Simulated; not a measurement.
# C8Sc6Ir2, r2SCAN: a self-consistent calculation at fixed positions

Program: an electronic-structure code (development build), plane waves with its own PAW datasets. The cell is a slab in vacuum. It was generated, and needn't be a real material.

## Input

Lengths are in Å, energies in eV and positions fractional. Keys for the starting density, mixing and convergence are left out.

```yaml
crystal:
  lattice:
    - [6.780996, 0.0, 0.0]
    - [2.220987, -5.015166, 0.0]
    - [0.0, 0.0, 14.769929]
  atoms:
    - { symbol: C, position: [0.249593, 0.466254, 0.278877] }
    - { symbol: C, position: [0.253536, 0.670869, 0.337519] }
    - { symbol: C, position: [0.730237, 0.922659, 0.336623] }
    - { symbol: C, position: [0.737544, 0.742206, 0.278182] }
    - { symbol: C, position: [0.742923, 0.104809, 0.093482] }
    - { symbol: C, position: [0.741345, 0.311818, 0.150549] }
    - { symbol: C, position: [0.257608, 0.047513, 0.152421] }
    - { symbol: C, position: [0.256161, 0.848773, 0.095393] }
    - { symbol: Sc, position: [0.613062, 0.402627, 0.308247] }
    - { symbol: Sc, position: [0.382372, 0.010067, 0.308554] }
    - { symbol: Sc, position: [0.376479, 0.392582, 0.122442] }
    - { symbol: Sc, position: [0.609711, 0.764853, 0.122654] }
    - { symbol: Sc, position: [0.990322, 0.919683, 0.223128] }
    - { symbol: Sc, position: [0.997937, 0.258934, 0.029093] }
    - { symbol: Ir, position: [0.998457, 0.406752, 0.203359] }
    - { symbol: Ir, position: [0.994789, 0.748042, 0.043496] }
kpoints:
  mp_grid: { grid: [3, 4, 1], shift: [0.0, 0.5, 0.0] }
magnetization:
  spin_polarized: false
scf:
  occupations: { method: fermi_dirac, width: 0.0181 }
  lower_state_search: "off"
hamiltonian:
  pseudopotentials: { kind: paw }
  xc: r2scan
basis:
  ecutwfc: 500
```

## Result

- Free energy: -38755.0120 eV per cell, -2422.1882 eV per atom (its zero depends on the PAW datasets)
- Energy extrapolated to zero smearing: -38755.0091 eV per cell
- Valence electrons: 132
- k-points at the start of the run: 6
- Spin: not polarised

Electrons near each atom are the smooth valence density's integral over a sphere (radii in Å: C 1.06, Sc 1.40, Ir 1.40). The spheres may overlap, only waves up to 11 Å⁻¹ are summed, and the values aren't ionic charges.

| Atom | Electrons |
|---|---|
| C 1 | 4.10 |
| C 2 | 3.92 |
| C 3 | 4.19 |
| C 4 | 4.34 |
| C 5 | 4.12 |
| C 6 | 4.24 |
| C 7 | 4.27 |
| C 8 | 4.19 |
| Sc 9 | 9.62 |
| Sc 10 | 9.72 |
| Sc 11 | 9.76 |
| Sc 12 | 9.79 |
| Sc 13 | 9.82 |
| Sc 14 | 9.64 |
| Ir 15 | 16.33 |
| Ir 16 | 16.08 |

Long-wave Fourier components of the smooth valence density, as its integral over the cell times exp(-iG·r), in electrons:

| h k l | d, Å | Re | Im |
|---|---|---|---|
| 0 0 1 | 14.770 | 46.3 | -92.8 |
| 0 0 2 | 7.385 | -23.7 | -34.5 |
| 1 0 0 | 6.200 | 19.2 | 0.45 |
| 1 0 1 | 5.717 | 23.7 | -4.78 |
| 1 0 -1 | 5.717 | 23.4 | 5.74 |
| 1 1 0 | 5.017 | -4.83 | 2.30 |
| 0 1 0 | 5.015 | -4.65 | 3.68 |
| 0 0 3 | 4.923 | 7.97 | -6.29 |
| 1 1 1 | 4.751 | -3.90 | 7.47 |
| 1 1 -1 | 4.751 | -0.85 | -1.72 |
| 0 1 1 | 4.749 | -3.32 | 7.46 |
| 0 1 -1 | 4.749 | -2.45 | -1.31 |
| 1 0 2 | 4.748 | 10.1 | -16.2 |
| 1 0 -2 | 4.748 | 9.68 | 16.4 |

This state isn't known to be the ground state.
